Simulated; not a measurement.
# CoS4H2Ge, PBEsol with spin-orbit coupling: a self-consistent calculation at fixed positions

Program: an electronic-structure code (development build), plane waves with its own PAW datasets. The cell is a known structure type with other elements put in, at an estimated volume. It was generated, and needn't be a real material.

## Input

Lengths are in Å, energies in eV and positions fractional. Keys for the starting density, mixing and convergence are left out.

```yaml
crystal:
  lattice:
    - [0.0, 5.1899, 0.0]
    - [5.1899, 0.0, 0.0]
    - [2.59495, 2.59495, -5.130854]
  atoms:
    - { symbol: Co, position: [0.0, 0.0, 0.0] }
    - { symbol: S, position: [0.387, 0.387, 0.736] }
    - { symbol: S, position: [0.613, 0.123, 0.264] }
    - { symbol: S, position: [0.877, 0.877, 0.736] }
    - { symbol: S, position: [0.123, 0.613, 0.264] }
    - { symbol: H, position: [0.75, 0.25, 0.5] }
    - { symbol: H, position: [0.25, 0.75, 0.5] }
    - { symbol: Ge, position: [0.5, 0.5, 0.0] }
kpoints:
  mp_grid: { grid: [4, 4, 4], shift: [0.0, 0.0, 0.0] }
magnetization:
  noncollinear: true
  spin_orbit: true
scf:
  occupations: { method: fermi_dirac, width: 0.0215 }
hamiltonian:
  pseudopotentials: { kind: paw_fr }
  xc: pbesol
basis:
  ecutwfc: 420
```

## Result

- Free energy: -12915.8388 eV per cell, -1614.4798 eV per atom (its zero depends on the PAW datasets)
- Energy extrapolated to zero smearing: -12915.8302 eV per cell
- Valence electrons: 57
- k-points at the start of the run: 13
- Spin: spinor wavefunctions, with every site's spin moment under 0.01 μB

Electrons near each atom are the smooth valence density's integral over a sphere (radii in Å: Co 1.39, S 1.32, H 0.66, Ge 1.40). The spheres may overlap, only waves up to 11 Å⁻¹ are summed, and the values aren't ionic charges.

| Atom | Electrons |
|---|---|
| Co 1 | 16.57 |
| S 2 | 5.24 |
| S 3 | 5.24 |
| S 4 | 5.24 |
| S 5 | 5.24 |
| H 6 | 0.42 |
| H 7 | 0.42 |
| Ge 8 | 13.27 |

Long-wave Fourier components of the smooth valence density, as its integral over the cell times exp(-iG·r), in electrons:

| h k l | d, Å | Re | Im |
|---|---|---|---|
| 0 0 1 | 5.131 | 23.9 | 0.00 |
| 0 1 0 | 4.631 | 2.84 | 0.00 |
| 0 1 1 | 4.631 | 2.84 | 0.00 |
| 1 0 0 | 4.631 | 2.84 | 0.00 |
| 1 0 1 | 4.631 | 2.84 | 0.00 |
| 1 1 1 | 3.670 | 22.8 | 0.00 |
| 1 -1 0 | 3.670 | 22.8 | 0.00 |
| 1 1 0 | 2.985 | 23.1 | 10.1 |
| 1 1 2 | 2.985 | 23.1 | -10.1 |
| 1 -1 1 | 2.985 | 23.1 | 10.1 |
| 1 -1 -1 | 2.985 | 23.1 | -10.1 |
| 0 1 2 | 2.856 | 3.18 | 0.00 |
| 0 1 -1 | 2.856 | 3.18 | 0.00 |
| 1 0 2 | 2.856 | 3.18 | 0.00 |

A later search on this cell and these settings reached a state 89 meV per atom lower, so the state above isn't the ground state.
